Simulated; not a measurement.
# CoMo2, revPBE: a self-consistent calculation at fixed positions

Program: an electronic-structure code (development build), plane waves with its own PAW datasets. The system is an isolated atom, molecule or cluster in a periodic box.

## Input

Lengths are in Å, energies in eV and positions fractional. Keys for the starting density, mixing and convergence are left out.

```yaml
crystal:
  lattice:
    - [15.291689, 0.0, 0.0]
    - [0.0, 15.030485, 0.0]
    - [0.0, 0.0, 14.07272]
  atoms:
    - { symbol: Co, position: [0.501921176, 0.445419953, 0.582294416] }
    - { symbol: Mo, position: [0.615591601, 0.608911236, 0.570192442] }
    - { symbol: Mo, position: [0.384408399, 0.391088764, 0.417705584] }
kpoints:
  mp_grid: { grid: [1, 1, 1], shift: [0.0, 0.0, 0.0] }
magnetization:
  spin_polarized: false
scf:
  occupations: { method: fermi_dirac, width: 0.079 }
  lower_state_search: "off"
hamiltonian:
  pseudopotentials: { kind: paw }
  xc: revpbe
total_charge: 1
basis:
  ecutwfc: 420
```

## Result

- Free energy: -15026.1502 eV per cell, -5008.7167 eV per atom (its zero depends on the PAW datasets)
- Energy extrapolated to zero smearing: -15025.6855 eV per cell
- Valence electrons: 44
- k-points at the start of the run: 1
- Spin: not polarised

Electrons near each atom are the smooth valence density's integral over a sphere (radii in Å: Co 1.39, Mo 1.40). The spheres may overlap, only waves up to 11 Å⁻¹ are summed, and the values aren't ionic charges.

| Atom | Electrons |
|---|---|
| Co 1 | 15.80 |
| Mo 2 | 12.09 |
| Mo 3 | 12.09 |

Long-wave Fourier components of the smooth valence density, as its integral over the cell times exp(-iG·r), in electrons:

| h k l | d, Å | Re | Im |
|---|---|---|---|
| 1 0 0 | 15.292 | -36.5 | 0.20 |
| 0 1 0 | 15.030 | -36.3 | -5.61 |
| 0 0 1 | 14.073 | -37.9 | 7.36 |
| 1 1 0 | 10.719 | 20.0 | 5.33 |
| 1 -1 0 | 10.719 | 41.2 | -5.72 |
| 1 0 1 | 10.355 | 23.6 | -7.93 |
| 1 0 -1 | 10.355 | 39.3 | 7.00 |
| 0 1 1 | 10.273 | 26.5 | -2.44 |
| 0 1 -1 | 10.273 | 35.9 | 11.5 |
| 1 1 1 | 8.527 | -8.49 | 3.26 |
| 1 1 -1 | 8.527 | -25.9 | -11.6 |
| 1 -1 1 | 8.527 | -32.3 | 11.6 |
| 1 -1 -1 | 8.527 | -38.7 | -1.74 |
| 2 0 0 | 7.646 | 19.2 | -0.39 |

This state isn't known to be the ground state.
